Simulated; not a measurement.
# O2RhCr, HSE06: a self-consistent calculation at fixed positions

Program: an electronic-structure code (development build), plane waves with its own PAW datasets. The cell is a known structure type with other elements put in, then strained and with its atoms displaced. It was generated, and needn't be a real material.

## Input

Lengths are in Å, energies in eV and positions fractional. Keys for the starting density, mixing and convergence are left out.

```yaml
crystal:
  lattice:
    - [1.434545, 2.393031, -0.007385]
    - [-1.402132, 2.374317, 0.003545]
    - [-0.033376, -1.593691, 6.023312]
  atoms:
    - { symbol: O, position: [0.122593, 0.131134, 0.375852] }
    - { symbol: O, position: [0.874086, 0.877419, 0.626293] }
    - { symbol: Rh, position: [0.987298, 0.010517, 0.002203], spin: 1.0 }
    - { symbol: Cr, position: [0.496527, 0.503504, 0.501593], spin: 3.0 }
kpoints:
  mp_grid: { grid: [7, 7, 3], shift: [0, 0, 0] }
magnetization:
  spin_polarized: true
scf:
  occupations: { method: gaussian, width: 0.0742 }
hamiltonian:
  pseudopotentials: { kind: paw }
  xc: hse06
basis:
  ecutwfc: 420
```

## Result

- Free energy: -10914.2744 eV per cell, -2728.5686 eV per atom (its zero depends on the PAW datasets)
- Energy extrapolated to zero smearing: -10914.2734 eV per cell
- Valence electrons: 43
- k-points at the start of the run: 74
- Spin: collinear
- Total spin moment of the cell: about 2.9 μB

Electrons near each atom are the smooth valence density's integral over a sphere (radii in Å: O 0.95, Rh 1.40, Cr 1.40). The spheres may overlap, only waves up to 11 Å⁻¹ are summed, and the values aren't ionic charges. The spin moments are the program's own, from other spheres that don't overlap.

| Atom | Electrons | Spin moment, μB |
|---|---|---|
| O 1 | 6.03 | 0.00 |
| O 2 | 6.04 | 0.01 |
| Rh 3 | 16.03 | 0.29 |
| Cr 4 | 16.61 | 1.98 |

Long-wave Fourier components of the smooth valence density, as its integral over the cell times exp(-iG·r), in electrons:

| h k l | d, Å | Re | Im |
|---|---|---|---|
| 0 0 1 | 6.022 | -5.27 | -0.03 |
| 0 0 2 | 3.011 | 20.1 | -0.49 |
| 1 0 0 | 2.427 | 6.04 | 0.57 |
| 0 1 0 | 2.404 | 5.87 | -0.53 |
| 1 0 -1 | 2.371 | 16.1 | 1.03 |
| 1 1 -1 | 2.364 | 5.83 | 0.10 |
| 0 1 -1 | 2.337 | 16.0 | -0.52 |
| 1 1 0 | 2.304 | 15.6 | 0.11 |
| 1 0 1 | 2.148 | 7.79 | 0.55 |
| 0 1 1 | 2.140 | 7.75 | -0.59 |
| 1 1 -2 | 2.109 | 7.61 | 0.46 |
| 1 0 -2 | 2.036 | -4.35 | 0.35 |
| 0 0 3 | 2.007 | 4.51 | -0.17 |
| 0 1 -2 | 2.007 | -4.35 | -0.18 |

This state isn't known to be the ground state. A hybrid can settle in a wrong state on a partly filled d or f shell, so these values are doubtful.
